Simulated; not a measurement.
# CSNH3, HSE06: a self-consistent calculation at fixed positions

Program: an electronic-structure code (development build), plane waves with its own PAW datasets. The system is an isolated atom, molecule or cluster in a periodic box.

## Input

Lengths are in Å, energies in eV and positions fractional. Keys for the starting density, mixing and convergence are left out.

```yaml
crystal:
  lattice:
    - [11.874032, 0.0, 0.0]
    - [0.0, 11.02268, 0.0]
    - [0.0, 0.0, 11.881953]
  atoms:
    - { symbol: C, position: [0.557362006, 0.503591504, 0.41887297], spin: 1.0 }
    - { symbol: S, position: [0.588386849, 0.505351737, 0.571963202] }
    - { symbol: "N", position: [0.449440467, 0.520287927, 0.606281285], spin: 1.0 }
    - { symbol: H, position: [0.517745922, 0.4167878, 0.393718715] }
    - { symbol: H, position: [0.508258237, 0.5832122, 0.395502915] }
    - { symbol: H, position: [0.411613151, 0.444856415, 0.599254369] }
kpoints:
  mp_grid: { grid: [1, 1, 1], shift: [0, 0, 0] }
magnetization:
  spin_polarized: true
scf:
  occupations: { method: fermi_dirac }
hamiltonian:
  pseudopotentials: { kind: paw }
  xc: hse06
basis:
  ecutwfc: 420
```

## Result

- Free energy: -1580.9045 eV per cell, -263.4841 eV per atom (its zero depends on the PAW datasets)
- Energy extrapolated to zero smearing: -1580.9045 eV per cell
- Valence electrons: 18
- k-points at the start of the run: 1
- Spin: collinear
- Total spin moment of the cell: about 0.0 μB

Electrons near each atom are the smooth valence density's integral over a sphere (radii in Å: C 1.06, S 1.32, N 1.02, H 0.66). The spheres may overlap, only waves up to 11 Å⁻¹ are summed, and the values aren't ionic charges. The spin moments are the program's own, from other spheres that don't overlap.

| Atom | Electrons | Spin moment, μB |
|---|---|---|
| C 1 | 4.02 | 0.15 |
| S 2 | 5.73 | -0.04 |
| N 3 | 5.03 | -0.14 |
| H 4 | 0.85 | 0.00 |
| H 5 | 0.87 | 0.00 |
| H 6 | 1.11 | 0.00 |

Long-wave Fourier components of the smooth valence density, as its integral over the cell times exp(-iG·r), in electrons:

| h k l | d, Å | Re | Im |
|---|---|---|---|
| 0 0 1 | 11.882 | -14.6 | 3.13 |
| 1 0 0 | 11.874 | -15.8 | 2.52 |
| 0 1 0 | 11.023 | -16.8 | 0.71 |
| 1 0 1 | 8.399 | 13.5 | -4.82 |
| 1 0 -1 | 8.399 | 12.1 | 0.23 |
| 0 1 1 | 8.081 | 13.3 | -3.57 |
| 0 1 -1 | 8.081 | 14.0 | 2.47 |
| 1 1 0 | 8.078 | 14.8 | -2.96 |
| 1 -1 0 | 8.078 | 14.8 | -1.69 |
| 1 1 1 | 6.681 | -12.3 | 5.10 |
| 1 1 -1 | 6.681 | -11.5 | 0.13 |
| 1 -1 1 | 6.681 | -12.9 | 4.05 |
| 1 -1 -1 | 6.681 | -11.0 | -0.80 |
| 0 0 2 | 5.941 | 6.49 | -4.48 |

This state isn't known to be the ground state.
